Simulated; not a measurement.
# Ba2Zn2P2F2, r2SCAN: a self-consistent calculation at fixed positions

Program: an electronic-structure code (development build), plane waves with its own PAW datasets. The cell matches entry 7203812 of the Crystallography Open Database, at 0.973 times its volume per atom.

## Input

Lengths are in Å, energies in eV and positions fractional. Keys for the starting density, mixing and convergence are left out.

```yaml
crystal:
  lattice:
    - [4.117988, 0.0, 0.0]
    - [0.0, 4.117988, 0.0]
    - [0.0, 0.0, 9.370163]
  atoms:
    - { symbol: Ba, position: [0.25, 0.25, 0.33177] }
    - { symbol: Ba, position: [0.75, 0.75, 0.66823] }
    - { symbol: Zn, position: [0.25, 0.75, 0.0] }
    - { symbol: Zn, position: [0.75, 0.25, 0.0] }
    - { symbol: P, position: [0.75, 0.75, 0.1491] }
    - { symbol: P, position: [0.25, 0.25, 0.8509] }
    - { symbol: F, position: [0.25, 0.75, 0.5] }
    - { symbol: F, position: [0.75, 0.25, 0.5] }
kpoints:
  mp_grid: { grid: [5, 5, 2], shift: [0.0, 0.0, 0.5] }
magnetization:
  spin_polarized: false
scf:
  occupations: { method: cold, width: 0.2114 }
  lower_state_search: "off"
hamiltonian:
  pseudopotentials: { kind: paw }
  xc: r2scan
basis:
  ecutwfc: 500
```

## Result

- Free energy: -21729.1395 eV per cell, -2716.1424 eV per atom (its zero depends on the PAW datasets)
- Energy extrapolated to zero smearing: -21729.1395 eV per cell
- Valence electrons: 68
- k-points at the start of the run: 6
- Spin: not polarised

Electrons near each atom are the smooth valence density's integral over a sphere (radii in Å: Ba 1.40, Zn 1.40, P 1.39, F 0.96). The spheres may overlap, only waves up to 11 Å⁻¹ are summed, and the values aren't ionic charges.

| Atom | Electrons |
|---|---|
| Ba 1 | 7.39 |
| Ba 2 | 7.39 |
| Zn 3 | 11.33 |
| Zn 4 | 11.33 |
| P 5 | 4.61 |
| P 6 | 4.61 |
| F 7 | 6.75 |
| F 8 | 6.75 |

Long-wave Fourier components of the smooth valence density, as its integral over the cell times exp(-iG·r), in electrons:

| h k l | d, Å | Re | Im |
|---|---|---|---|
| 0 0 1 | 9.370 | 6.01 | 0.00 |
| 0 0 2 | 4.685 | 24.7 | 0.00 |
| 0 1 1 | 3.770 | -3.98 | 0.00 |
| 0 1 -1 | 3.770 | 3.98 | 0.00 |
| 1 0 1 | 3.770 | -3.98 | 0.00 |
| 1 0 -1 | 3.770 | 3.98 | 0.00 |
| 0 0 3 | 3.123 | 9.47 | 0.00 |
| 0 1 2 | 3.093 | 9.94 | 0.00 |
| 0 1 -2 | 3.093 | -9.94 | 0.00 |
| 1 0 2 | 3.093 | 9.94 | 0.00 |
| 1 0 -2 | 3.093 | -9.94 | 0.00 |
| 1 1 0 | 2.912 | 17.6 | 0.00 |
| 1 -1 0 | 2.912 | -17.6 | 0.00 |
| 1 1 1 | 2.781 | 6.66 | 0.00 |

This state isn't known to be the ground state.
